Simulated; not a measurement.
# Sr4Au4In2, r2SCAN: a self-consistent calculation at fixed positions

Program: an electronic-structure code (development build), plane waves with its own PAW datasets. The cell is a known structure type with other elements put in, at an estimated volume, with no exact symmetry. It was generated, and needn't be a real material.

## Input

Lengths are in Å, energies in eV and positions fractional. Keys for the starting density, mixing and convergence are left out.

```yaml
crystal:
  lattice:
    - [-0.05042768, 6.09448443, -0.02757771]
    - [5.46358671, -3.09105535, -0.02882054]
    - [2.1029453, 0.02046554, -8.19769232]
  atoms:
    - { symbol: Sr, position: [0.480561, 0.708167, 0.644333] }
    - { symbol: Sr, position: [0.783743, 0.310545, 0.84948] }
    - { symbol: Sr, position: [0.508892, 0.306343, 0.352204] }
    - { symbol: Sr, position: [0.210253, 0.706485, 0.146565] }
    - { symbol: Au, position: [0.258829, 0.271378, 0.002101] }
    - { symbol: Au, position: [0.983432, 0.725234, 0.500499] }
    - { symbol: Au, position: [0.744208, 0.741055, 0.996046] }
    - { symbol: Au, position: [0.010999, 0.265408, 0.501522] }
    - { symbol: In, position: [0.133464, 0.002258, 0.748811] }
    - { symbol: In, position: [0.865402, 0.008202, 0.248361] }
kpoints:
  mp_grid: { grid: [4, 4, 3], shift: [0.0, 0.5, 0.5] }
magnetization:
  spin_polarized: false
scf:
  occupations: { method: cold, width: 0.219 }
  lower_state_search: "off"
hamiltonian:
  pseudopotentials: { kind: paw }
  xc: r2scan
basis:
  ecutwfc: 500
```

## Result

- Free energy: -78105.3711 eV per cell, -7810.5371 eV per atom (its zero depends on the PAW datasets)
- Energy extrapolated to zero smearing: -78105.3667 eV per cell
- Valence electrons: 142
- k-points at the start of the run: 24
- Spin: not polarised

Electrons near each atom are the smooth valence density's integral over a sphere (radii in Å: Sr 1.40, Au 1.40, In 1.40). The spheres may overlap, only waves up to 11 Å⁻¹ are summed, and the values aren't ionic charges.

| Atom | Electrons |
|---|---|
| Sr 1 | 8.02 |
| Sr 2 | 8.02 |
| Sr 3 | 8.02 |
| Sr 4 | 8.02 |
| Au 5 | 17.91 |
| Au 6 | 17.90 |
| Au 7 | 17.91 |
| Au 8 | 17.91 |
| In 9 | 11.57 |
| In 10 | 11.55 |

Long-wave Fourier components of the smooth valence density, as its integral over the cell times exp(-iG·r), in electrons:

| h k l | d, Å | Re | Im |
|---|---|---|---|
| 0 0 1 | 8.181 | -0.20 | 0.45 |
| 1 -1 0 | 5.314 | 33.6 | 0.66 |
| 0 1 0 | 5.257 | 4.97 | -0.25 |
| 1 0 0 | 5.231 | 33.6 | 0.21 |
| 0 1 1 | 5.050 | 0.09 | 0.17 |
| 1 -1 -1 | 4.726 | 16.5 | 0.35 |
| 1 0 1 | 4.706 | -17.3 | -0.01 |
| 1 -1 1 | 4.228 | 27.4 | 0.09 |
| 1 0 -1 | 4.159 | -26.2 | -0.39 |
| 0 0 2 | 4.090 | 32.3 | -0.54 |
| 0 1 -1 | 3.983 | 1.60 | 0.33 |
| 0 1 2 | 3.723 | -2.44 | -0.29 |
| 1 0 2 | 3.457 | 3.88 | -0.49 |
| 1 -1 -2 | 3.450 | 5.30 | -0.25 |

This state isn't known to be the ground state.
